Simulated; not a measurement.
# Ag4O4, revPBE: a self-consistent calculation at fixed positions

Program: an electronic-structure code (development build), plane waves with its own PAW datasets. The cell is strained, with displaced atoms. It was generated, and needn't be a real material.

## Input

Lengths are in Å, energies in eV and positions fractional. Keys for the starting density, mixing and convergence are left out.

```yaml
crystal:
  lattice:
    - [2.889154, 5.141759, -0.194841]
    - [2.856768, -1.696061, -0.014768]
    - [-1.124795, -1.580001, -5.090835]
  atoms:
    - { symbol: Ag, position: [0.247746, 0.228191, 0.996826] }
    - { symbol: Ag, position: [0.725018, 0.791071, 0.023536] }
    - { symbol: Ag, position: [0.764174, 0.263568, 0.503472] }
    - { symbol: Ag, position: [0.262331, 0.759631, 0.488496] }
    - { symbol: O, position: [0.927222, 0.87468, 0.720638] }
    - { symbol: O, position: [0.390614, 0.3382, 0.772459] }
    - { symbol: O, position: [0.605439, 0.646849, 0.252039] }
    - { symbol: O, position: [0.077713, 0.128766, 0.273426] }
kpoints:
  mp_grid: { grid: [3, 5, 4], shift: [0.0, 0.0, 0.0] }
magnetization:
  spin_polarized: false
scf:
  occupations: { method: fermi_dirac, width: 0.0872 }
  lower_state_search: "off"
hamiltonian:
  pseudopotentials: { kind: paw }
  xc: revpbe
basis:
  ecutwfc: 420
```

## Result

- Free energy: -32645.6254 eV per cell, -4080.7032 eV per atom (its zero depends on the PAW datasets)
- Energy extrapolated to zero smearing: -32645.5748 eV per cell
- Valence electrons: 100
- k-points at the start of the run: 31
- Spin: not polarised

Electrons near each atom are the smooth valence density's integral over a sphere (radii in Å: Ag 1.40, O 0.95). The spheres may overlap, only waves up to 11 Å⁻¹ are summed, and the values aren't ionic charges.

| Atom | Electrons |
|---|---|
| Ag 1 | 18.66 |
| Ag 2 | 18.69 |
| Ag 3 | 18.59 |
| Ag 4 | 18.41 |
| O 5 | 5.62 |
| O 6 | 5.74 |
| O 7 | 5.85 |
| O 8 | 5.66 |

Long-wave Fourier components of the smooth valence density, as its integral over the cell times exp(-iG·r), in electrons:

| h k l | d, Å | Re | Im |
|---|---|---|---|
| 1 0 0 | 5.582 | -0.94 | -0.49 |
| 0 0 1 | 5.153 | -1.26 | -2.96 |
| 1 0 -1 | 4.601 | -7.39 | -1.59 |
| 0 1 0 | 3.319 | 6.16 | -0.59 |
| 1 0 1 | 3.292 | -1.31 | -0.25 |
| 1 -1 0 | 2.896 | 15.1 | 3.35 |
| 2 0 -1 | 2.874 | 15.2 | -9.60 |
| 0 1 -1 | 2.836 | -0.35 | -0.95 |
| 1 1 0 | 2.812 | 1.80 | -4.40 |
| 2 0 0 | 2.791 | -39.8 | -0.19 |
| 0 1 1 | 2.747 | 7.56 | -1.13 |
| 1 1 -1 | 2.696 | -30.4 | 2.91 |
| 1 0 -2 | 2.695 | -9.84 | 0.48 |
| 1 -1 -1 | 2.688 | 38.3 | 3.68 |

This state isn't known to be the ground state.
